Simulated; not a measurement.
# ScAu, PBE: a self-consistent calculation at fixed positions

Program: an electronic-structure code (development build), plane waves with its own PAW datasets. The cell is strained, with displaced atoms. It was generated, and needn't be a real material.

## Input

Lengths are in Å, energies in eV and positions fractional. Keys for the starting density, mixing and convergence are left out.

```yaml
crystal:
  lattice:
    - [3.267531, -0.062401, 0.072991]
    - [-0.062401, 3.272423, 0.012397]
    - [0.072991, 0.012397, 3.200619]
  atoms:
    - { symbol: Sc, position: [0.502755, 0.500638, 0.481539] }
    - { symbol: Au, position: [0.001561, 0.005628, 0.004627] }
kpoints:
  mp_grid: { grid: [6, 6, 6], shift: [0.0, 0.0, 0.0] }
magnetization:
  spin_polarized: false
scf:
  occupations: { method: fermi_dirac }
  lower_state_search: "off"
hamiltonian:
  pseudopotentials: { kind: paw }
  xc: pbe
basis:
  ecutwfc: 420
```

## Result

- Free energy: -15286.3993 eV per cell, -7643.1996 eV per atom (its zero depends on the PAW datasets)
- Energy extrapolated to zero smearing: -15286.3679 eV per cell
- Valence electrons: 30
- k-points at the start of the run: 112
- Spin: not polarised

Electrons near each atom are the smooth valence density's integral over a sphere (radii in Å: Sc 1.40, Au 1.40). The spheres may overlap, only waves up to 11 Å⁻¹ are summed, and the values aren't ionic charges.

| Atom | Electrons |
|---|---|
| Sc 1 | 9.78 |
| Au 2 | 18.10 |

Long-wave Fourier components of the smooth valence density, as its integral over the cell times exp(-iG·r), in electrons:

| h k l | d, Å | Re | Im |
|---|---|---|---|
| 0 1 0 | 3.271 | 5.79 | -0.42 |
| 1 0 0 | 3.263 | 5.79 | 0.00 |
| 0 0 1 | 3.198 | 5.74 | -1.15 |
| 1 -1 0 | 2.356 | 13.9 | 0.16 |
| 1 0 1 | 2.338 | 13.8 | 0.14 |
| 0 1 1 | 2.297 | 13.4 | -0.02 |
| 0 1 -1 | 2.276 | 13.3 | -0.62 |
| 1 1 0 | 2.267 | 13.2 | -0.48 |
| 1 0 -1 | 2.234 | 13.0 | -0.46 |
| 1 -1 1 | 1.921 | 2.60 | -0.42 |
| 1 1 1 | 1.883 | 2.46 | -0.82 |
| 1 -1 -1 | 1.873 | 2.45 | 0.82 |
| 1 1 -1 | 1.817 | 2.28 | 0.39 |
| 0 2 0 | 1.635 | 7.53 | -0.35 |

This state isn't known to be the ground state.
